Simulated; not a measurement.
# S4Na2Co2, PBEsol: a self-consistent calculation at fixed positions

Program: an electronic-structure code (development build), plane waves with its own PAW datasets. The cell is a known structure type with other elements put in, at an estimated volume. It was generated, and needn't be a real material.

## Input

Lengths are in Å, energies in eV and positions fractional. Keys for the starting density, mixing and convergence are left out.

```yaml
crystal:
  lattice:
    - [0.0, 0.0, 5.429752]
    - [6.284435, 0.0, 0.0]
    - [3.142217, 5.444834, -2.714876]
  atoms:
    - { symbol: S, position: [0.865, 0.085, 0.23] }
    - { symbol: S, position: [0.635, 0.915, 0.77] }
    - { symbol: S, position: [0.135, 0.315, 0.77] }
    - { symbol: S, position: [0.365, 0.685, 0.23] }
    - { symbol: Na, position: [0.28, 0.72, 0.56] }
    - { symbol: Na, position: [0.72, 0.28, 0.44] }
    - { symbol: Co, position: [0.0, 0.0, 0.0] }
    - { symbol: Co, position: [0.5, 0.0, 0.0] }
kpoints:
  mp_grid: { grid: [4, 4, 4], shift: [0.0, 0.0, 0.0] }
magnetization:
  spin_polarized: false
scf:
  occupations: { method: fermi_dirac }
  lower_state_search: "off"
hamiltonian:
  pseudopotentials: { kind: paw }
  xc: pbesol
total_charge: -1
basis:
  ecutwfc: 420
```

## Result

- Free energy: -16676.0253 eV per cell, -2084.5032 eV per atom (its zero depends on the PAW datasets)
- Energy extrapolated to zero smearing: -16675.8961 eV per cell
- Valence electrons: 77
- k-points at the start of the run: 18
- Spin: not polarised

Electrons near each atom are the smooth valence density's integral over a sphere (radii in Å: S 1.32, Na 1.40, Co 1.39). The spheres may overlap, only waves up to 11 Å⁻¹ are summed, and the values aren't ionic charges.

| Atom | Electrons |
|---|---|
| S 1 | 5.41 |
| S 2 | 5.41 |
| S 3 | 5.41 |
| S 4 | 5.41 |
| Na 5 | 8.49 |
| Na 6 | 8.49 |
| Co 7 | 16.98 |
| Co 8 | 16.95 |

Long-wave Fourier components of the smooth valence density, as its integral over the cell times exp(-iG·r), in electrons:

| h k l | d, Å | Re | Im |
|---|---|---|---|
| 0 0 1 | 5.445 | 18.2 | 0.00 |
| 0 1 0 | 5.443 | 32.0 | 0.00 |
| 0 1 1 | 5.443 | 32.0 | 0.00 |
| 1 0 0 | 4.859 | -2.85 | 0.00 |
| 1 0 -1 | 4.859 | -2.85 | 0.00 |
| 1 1 0 | 4.109 | 14.8 | 0.00 |
| 1 -1 -1 | 4.109 | 14.8 | 0.00 |
| 1 1 -1 | 3.280 | -12.8 | 11.5 |
| 1 -1 0 | 3.280 | -12.8 | 11.5 |
| 1 1 1 | 3.280 | -12.8 | -11.5 |
| 1 -1 -2 | 3.280 | -12.8 | -11.5 |
| 0 1 2 | 3.143 | 30.7 | 0.00 |
| 0 1 -1 | 3.143 | 30.7 | 0.00 |
| 0 2 1 | 3.142 | 30.1 | 0.00 |

This state isn't known to be the ground state.
